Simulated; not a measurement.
# Li2P2H4O4, PBE: a self-consistent calculation at fixed positions

Program: an electronic-structure code (development build), plane waves with its own PAW datasets. The cell is disordered. It was generated, and needn't be a real material.

## Input

Lengths are in Å, energies in eV and positions fractional. Keys for the starting density, mixing and convergence are left out.

```yaml
crystal:
  lattice:
    - [5.255829, 0.519933, -0.546448]
    - [0.334173, 5.454362, 0.484349]
    - [0.921935, 0.377221, 6.150344]
  atoms:
    - { symbol: Li, position: [0.228271, 0.872045, 0.952763] }
    - { symbol: Li, position: [0.821791, 0.3714, 0.830777] }
    - { symbol: P, position: [0.010664, 0.613488, 0.373081] }
    - { symbol: P, position: [0.679215, 0.924712, 0.634429] }
    - { symbol: H, position: [0.461811, 0.393246, 0.36735] }
    - { symbol: H, position: [0.289549, 0.895453, 0.45962] }
    - { symbol: H, position: [0.892733, 0.230272, 0.461994] }
    - { symbol: H, position: [0.336925, 0.306877, 0.890664] }
    - { symbol: O, position: [0.720813, 0.114275, 0.233181] }
    - { symbol: O, position: [0.733687, 0.793226, 0.045886] }
    - { symbol: O, position: [0.245701, 0.209285, 0.579071] }
    - { symbol: O, position: [0.369015, 0.569035, 0.641025] }
kpoints:
  mp_grid: { grid: [4, 4, 3], shift: [0.5, 0.5, 0.5] }
magnetization:
  spin_polarized: false
scf:
  occupations: { method: fermi_dirac }
  lower_state_search: "off"
hamiltonian:
  pseudopotentials: { kind: paw }
  xc: pbe
basis:
  ecutwfc: 420
```

## Result

- Free energy: -4234.5108 eV per cell, -352.8759 eV per atom (its zero depends on the PAW datasets)
- Energy extrapolated to zero smearing: -4234.4158 eV per cell
- Valence electrons: 44
- k-points at the start of the run: 24
- Spin: not polarised

Electrons near each atom are the smooth valence density's integral over a sphere (radii in Å: Li 1.40, P 1.39, H 0.66, O 0.95). The spheres may overlap, only waves up to 11 Å⁻¹ are summed, and the values aren't ionic charges.

| Atom | Electrons |
|---|---|
| Li 1 | 2.22 |
| Li 2 | 2.23 |
| P 3 | 3.72 |
| P 4 | 3.70 |
| H 5 | 0.35 |
| H 6 | 0.40 |
| H 7 | 0.43 |
| H 8 | 0.44 |
| O 9 | 5.22 |
| O 10 | 5.27 |
| O 11 | 5.27 |
| O 12 | 5.26 |

Long-wave Fourier components of the smooth valence density, as its integral over the cell times exp(-iG·r), in electrons:

| h k l | d, Å | Re | Im |
|---|---|---|---|
| 0 0 1 | 6.151 | -5.70 | 2.24 |
| 0 1 0 | 5.363 | 2.30 | 0.95 |
| 1 0 0 | 5.249 | -2.71 | 2.91 |
| 0 1 1 | 4.383 | 3.63 | 1.46 |
| 1 1 0 | 4.051 | -3.49 | 6.09 |
| 1 0 1 | 4.050 | 9.83 | 6.32 |
| 1 0 -1 | 3.938 | -8.22 | 12.7 |
| 0 1 -1 | 3.771 | 3.51 | 10.8 |
| 1 1 1 | 3.616 | 5.09 | -1.24 |
| 1 -1 0 | 3.509 | 2.63 | 6.66 |
| 1 1 -1 | 3.190 | -5.53 | -1.55 |
| 1 -1 -1 | 3.159 | -0.38 | -6.95 |
| 0 0 2 | 3.076 | 2.25 | -7.36 |
| 1 -1 1 | 2.949 | -1.83 | 2.72 |

This state isn't known to be the ground state.
